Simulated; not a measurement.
# B12C3, PBE: a self-consistent calculation at fixed positions

Program: an electronic-structure code (development build), plane waves with its own PAW datasets. The cell is disordered. It was generated, and needn't be a real material.

## Input

Lengths are in Å, energies in eV and positions fractional. Keys for the starting density, mixing and convergence are left out.

```yaml
crystal:
  lattice:
    - [4.552453, -0.264043, 0.735608]
    - [-0.4542, 5.202107, -1.550593]
    - [0.679688, -0.265734, 5.418791]
  atoms:
    - { symbol: B, position: [0.674307, 0.241021, 0.513354] }
    - { symbol: B, position: [0.305732, 0.172241, 0.833634] }
    - { symbol: B, position: [0.763017, 0.511746, 0.861449] }
    - { symbol: B, position: [0.128316, 0.313297, 0.605535] }
    - { symbol: B, position: [0.979895, 0.917421, 0.496664] }
    - { symbol: B, position: [0.858269, 0.857695, 0.145489] }
    - { symbol: C, position: [0.950696, 0.234322, 0.153454] }
    - { symbol: C, position: [0.515265, 0.743859, 0.801835] }
    - { symbol: B, position: [0.728106, 0.127417, 0.86182] }
    - { symbol: B, position: [0.113114, 0.787593, 0.757437] }
    - { symbol: B, position: [0.170642, 0.549181, 0.366492] }
    - { symbol: B, position: [0.617518, 0.463694, 0.238796] }
    - { symbol: B, position: [0.510329, 0.843514, 0.477132] }
    - { symbol: B, position: [0.155243, 0.543434, 0.989617] }
    - { symbol: C, position: [0.307206, 0.139888, 0.215032] }
kpoints:
  mp_grid: { grid: [4, 4, 4], shift: [0.0, 0.5, 0.5] }
magnetization:
  spin_polarized: false
scf:
  occupations: { method: fermi_dirac }
  lower_state_search: "off"
hamiltonian:
  pseudopotentials: { kind: paw }
  xc: pbe
basis:
  ecutwfc: 420
```

## Result

- Free energy: -2595.2060 eV per cell, -173.0137 eV per atom (its zero depends on the PAW datasets)
- Energy extrapolated to zero smearing: -2595.1361 eV per cell
- Valence electrons: 48
- k-points at the start of the run: 32
- Spin: not polarised

Electrons near each atom are the smooth valence density's integral over a sphere (radii in Å: B 1.15, C 1.06). The spheres may overlap, only waves up to 11 Å⁻¹ are summed, and the values aren't ionic charges.

| Atom | Electrons |
|---|---|
| B 1 | 2.52 |
| B 2 | 2.68 |
| B 3 | 2.79 |
| B 4 | 2.72 |
| B 5 | 2.60 |
| B 6 | 2.60 |
| C 7 | 3.66 |
| C 8 | 3.43 |
| B 9 | 2.60 |
| B 10 | 2.76 |
| B 11 | 2.69 |
| B 12 | 2.57 |
| B 13 | 2.65 |
| B 14 | 2.65 |
| C 15 | 3.38 |

Long-wave Fourier components of the smooth valence density, as its integral over the cell times exp(-iG·r), in electrons:

| h k l | d, Å | Re | Im |
|---|---|---|---|
| 0 1 0 | 5.101 | 0.57 | -2.45 |
| 0 0 1 | 4.995 | 1.57 | 0.47 |
| 1 0 0 | 4.410 | 1.78 | -0.66 |
| 0 1 -1 | 4.280 | 2.55 | -1.12 |
| 1 0 1 | 3.786 | 0.58 | -1.33 |
| 1 -1 1 | 3.632 | -0.16 | -2.77 |
| 1 -1 0 | 3.506 | 0.15 | 2.02 |
| 1 1 0 | 3.189 | -0.65 | -1.71 |
| 0 1 1 | 3.125 | -4.62 | -0.90 |
| 1 0 -1 | 2.972 | 1.11 | 2.66 |
| 1 1 -1 | 2.709 | -1.32 | -1.42 |
| 1 1 1 | 2.667 | -0.14 | -0.93 |
| 0 2 -1 | 2.618 | 0.64 | -1.15 |
| 1 -1 2 | 2.579 | -1.65 | 0.05 |

This state isn't known to be the ground state.
